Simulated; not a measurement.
# Ta2P2, a composed functional: a self-consistent calculation at fixed positions

Program: an electronic-structure code (development build), plane waves with its own PAW datasets. The cell is a slab in vacuum. It was generated, and needn't be a real material.

## Input

Lengths are in Å, energies in eV and positions fractional. Keys for the starting density, mixing and convergence are left out.

```yaml
crystal:
  lattice:
    - [6.142492, 0.0, 0.0]
    - [0.943694, -3.268245, 0.0]
    - [0.0, 0.0, 19.1786811]
  atoms:
    - { symbol: Ta, position: [0.929858, 0.053914, 0.45949911] }
    - { symbol: Ta, position: [0.385247, 0.286601, 0.51917982] }
    - { symbol: P, position: [0.858309, 0.532608, 0.55679956] }
    - { symbol: P, position: [0.482123, 0.781687, 0.44320045] }
kpoints:
  mp_grid: { grid: [3, 6, 1], shift: [0.0, 0.0, 0.0] }
magnetization:
  spin_polarized: false
scf:
  occupations: { method: fermi_dirac, width: 0.0277 }
  lower_state_search: "off"
hamiltonian:
  pseudopotentials: { kind: paw }
  xc: { exchange: b88, correlation: pbe }
efield:
  axis: 3
  dipole_correction: true
basis:
  ecutwfc: 420
```

## Result

- Free energy: -21450.2325 eV per cell, -5362.5581 eV per atom (its zero depends on the PAW datasets)
- Energy extrapolated to zero smearing: -21450.2248 eV per cell
- Valence electrons: 36
- k-points at the start of the run: 10
- Spin: not polarised

Electrons near each atom are the smooth valence density's integral over a sphere (radii in Å: Ta 1.40, P 1.39). The spheres may overlap, only waves up to 11 Å⁻¹ are summed, and the values aren't ionic charges.

| Atom | Electrons |
|---|---|
| Ta 1 | 10.90 |
| Ta 2 | 11.18 |
| P 3 | 4.33 |
| P 4 | 4.77 |

Long-wave Fourier components of the smooth valence density, as its integral over the cell times exp(-iG·r), in electrons:

| h k l | d, Å | Re | Im |
|---|---|---|---|
| 0 0 1 | 19.179 | -34.1 | -1.66 |
| 0 0 2 | 9.589 | 29.0 | 2.98 |
| 0 0 3 | 6.393 | -22.1 | -3.73 |
| 1 0 0 | 5.901 | 0.20 | 0.13 |
| 1 0 1 | 5.640 | 0.61 | -0.86 |
| 1 0 -1 | 5.640 | -0.72 | 1.18 |
| 1 0 2 | 5.026 | -1.74 | 1.25 |
| 1 0 -2 | 5.026 | 1.06 | -3.08 |
| 0 0 4 | 4.795 | 14.9 | 3.83 |
| 1 0 3 | 4.336 | 3.15 | -1.58 |
| 1 0 -3 | 4.336 | -1.27 | 5.33 |
| 0 0 5 | 3.836 | -8.66 | -3.37 |
| 1 0 4 | 3.721 | -4.66 | 2.02 |
| 1 0 -4 | 3.721 | 1.37 | -7.47 |

This state isn't known to be the ground state.
